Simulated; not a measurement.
# Pt6Zn2, PBE: a self-consistent calculation at fixed positions

Program: an electronic-structure code (development build), plane waves with its own PAW datasets. The cell is a slab in vacuum. It was generated, and needn't be a real material.

## Input

Lengths are in Å, energies in eV and positions fractional. Keys for the starting density, mixing and convergence are left out.

```yaml
crystal:
  lattice:
    - [5.602286, 0.0, 0.0]
    - [-0.075531, 3.919656, 0.0]
    - [0.0, 0.0, 16.395299]
  atoms:
    - { symbol: Pt, position: [0.693131, 0.528076, 0.035965] }
    - { symbol: Pt, position: [0.02111, 0.513017, 0.221168] }
    - { symbol: Pt, position: [0.117829, 0.487676, 0.059306] }
    - { symbol: Pt, position: [0.586229, 0.586827, 0.185484] }
    - { symbol: Pt, position: [0.950837, 0.040112, 0.126837] }
    - { symbol: Pt, position: [0.386584, 0.010325, 0.300499] }
    - { symbol: Zn, position: [0.333324, 0.022189, 0.125285] }
    - { symbol: Zn, position: [0.78897, 0.978529, 0.315612] }
kpoints:
  mp_grid: { grid: [3, 5, 1], shift: [0.5, 0.5, 0.0] }
magnetization:
  spin_polarized: false
scf:
  occupations: { method: fermi_dirac }
  lower_state_search: "off"
hamiltonian:
  pseudopotentials: { kind: paw }
  xc: pbe
basis:
  ecutwfc: 420
```

## Result

- Free energy: -81768.7088 eV per cell, -10221.0886 eV per atom (its zero depends on the PAW datasets)
- Energy extrapolated to zero smearing: -81768.5659 eV per cell
- Valence electrons: 132
- k-points at the start of the run: 8
- Spin: not polarised

Electrons near each atom are the smooth valence density's integral over a sphere (radii in Å: Pt 1.40, Zn 1.40). The spheres may overlap, only waves up to 11 Å⁻¹ are summed, and the values aren't ionic charges.

| Atom | Electrons |
|---|---|
| Pt 1 | 16.93 |
| Pt 2 | 17.07 |
| Pt 3 | 17.37 |
| Pt 4 | 17.00 |
| Pt 5 | 17.59 |
| Pt 6 | 16.79 |
| Zn 7 | 11.95 |
| Zn 8 | 11.24 |

Long-wave Fourier components of the smooth valence density, as its integral over the cell times exp(-iG·r), in electrons:

| h k l | d, Å | Re | Im |
|---|---|---|---|
| 0 0 1 | 16.395 | 54.3 | -92.6 |
| 0 0 2 | 8.198 | -21.4 | -46.5 |
| 1 0 0 | 5.601 | 8.21 | 5.60 |
| 0 0 3 | 5.465 | 0.11 | -10.4 |
| 1 0 1 | 5.301 | 13.2 | -0.78 |
| 1 0 -1 | 5.301 | 10.4 | 6.56 |
| 1 0 2 | 4.625 | 3.36 | -11.9 |
| 1 0 -2 | 4.625 | 7.19 | 17.0 |
| 0 0 4 | 4.099 | -0.97 | -23.7 |
| 0 1 0 | 3.920 | -5.75 | 5.02 |
| 1 0 3 | 3.912 | -9.48 | -3.91 |
| 1 0 -3 | 3.912 | -5.12 | 13.8 |
| 0 1 1 | 3.812 | -19.0 | -5.27 |
| 0 1 -1 | 3.812 | -28.1 | 6.58 |

This state isn't known to be the ground state.
